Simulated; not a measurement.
# Ir3ScB, BLYP: a self-consistent calculation at fixed positions

Program: an electronic-structure code (development build), plane waves with its own PAW datasets. The cell is strained, with displaced atoms. It was generated, and needn't be a real material.

## Input

Lengths are in Å, energies in eV and positions fractional. Keys for the starting density, mixing and convergence are left out.

```yaml
crystal:
  lattice:
    - [4.010261, -0.04013, -0.02122]
    - [-0.04013, 4.059366, -0.055589]
    - [-0.02122, -0.055589, 3.993932]
  atoms:
    - { symbol: Ir, position: [0.008797, 0.500158, 0.512369] }
    - { symbol: Ir, position: [0.502619, 0.010543, 0.499298] }
    - { symbol: Ir, position: [0.502287, 0.499763, 0.002132] }
    - { symbol: Sc, position: [0.995759, 0.021424, 0.999571] }
    - { symbol: B, position: [0.50596, 0.503397, 0.488314] }
kpoints:
  mp_grid: { grid: [5, 5, 5], shift: [0.5, 0.5, 0.0] }
magnetization:
  spin_polarized: false
scf:
  occupations: { method: fermi_dirac }
  lower_state_search: "off"
hamiltonian:
  pseudopotentials: { kind: paw }
  xc: blyp
basis:
  ecutwfc: 420
```

## Result

- Free energy: -38182.6326 eV per cell, -7636.5265 eV per atom (its zero depends on the PAW datasets)
- Energy extrapolated to zero smearing: -38182.6020 eV per cell
- Valence electrons: 65
- k-points at the start of the run: 63
- Spin: not polarised

Electrons near each atom are the smooth valence density's integral over a sphere (radii in Å: Ir 1.40, Sc 1.40, B 1.15). The spheres may overlap, only waves up to 11 Å⁻¹ are summed, and the values aren't ionic charges.

| Atom | Electrons |
|---|---|
| Ir 1 | 16.48 |
| Ir 2 | 16.44 |
| Ir 3 | 16.50 |
| Sc 4 | 9.86 |
| B 5 | 4.32 |

Long-wave Fourier components of the smooth valence density, as its integral over the cell times exp(-iG·r), in electrons:

| h k l | d, Å | Re | Im |
|---|---|---|---|
| 0 1 0 | 4.058 | -6.70 | -1.88 |
| 1 0 0 | 4.010 | -6.57 | -0.02 |
| 0 0 1 | 3.993 | -6.49 | 0.62 |
| 0 1 -1 | 2.886 | -2.24 | 0.28 |
| 1 -1 0 | 2.881 | -2.22 | 0.87 |
| 1 0 -1 | 2.845 | -2.15 | -0.42 |
| 1 1 0 | 2.824 | -2.11 | 0.46 |
| 1 0 1 | 2.814 | -2.03 | 1.64 |
| 0 1 1 | 2.807 | -2.17 | -0.75 |
| 1 -1 1 | 2.349 | 26.1 | -0.04 |
| 1 1 -1 | 2.335 | 26.0 | -0.90 |
| 1 -1 -1 | 2.323 | 25.8 | 1.36 |
| 1 1 1 | 2.276 | 25.0 | -2.22 |
| 0 2 0 | 2.029 | 22.1 | -1.90 |

This state isn't known to be the ground state.
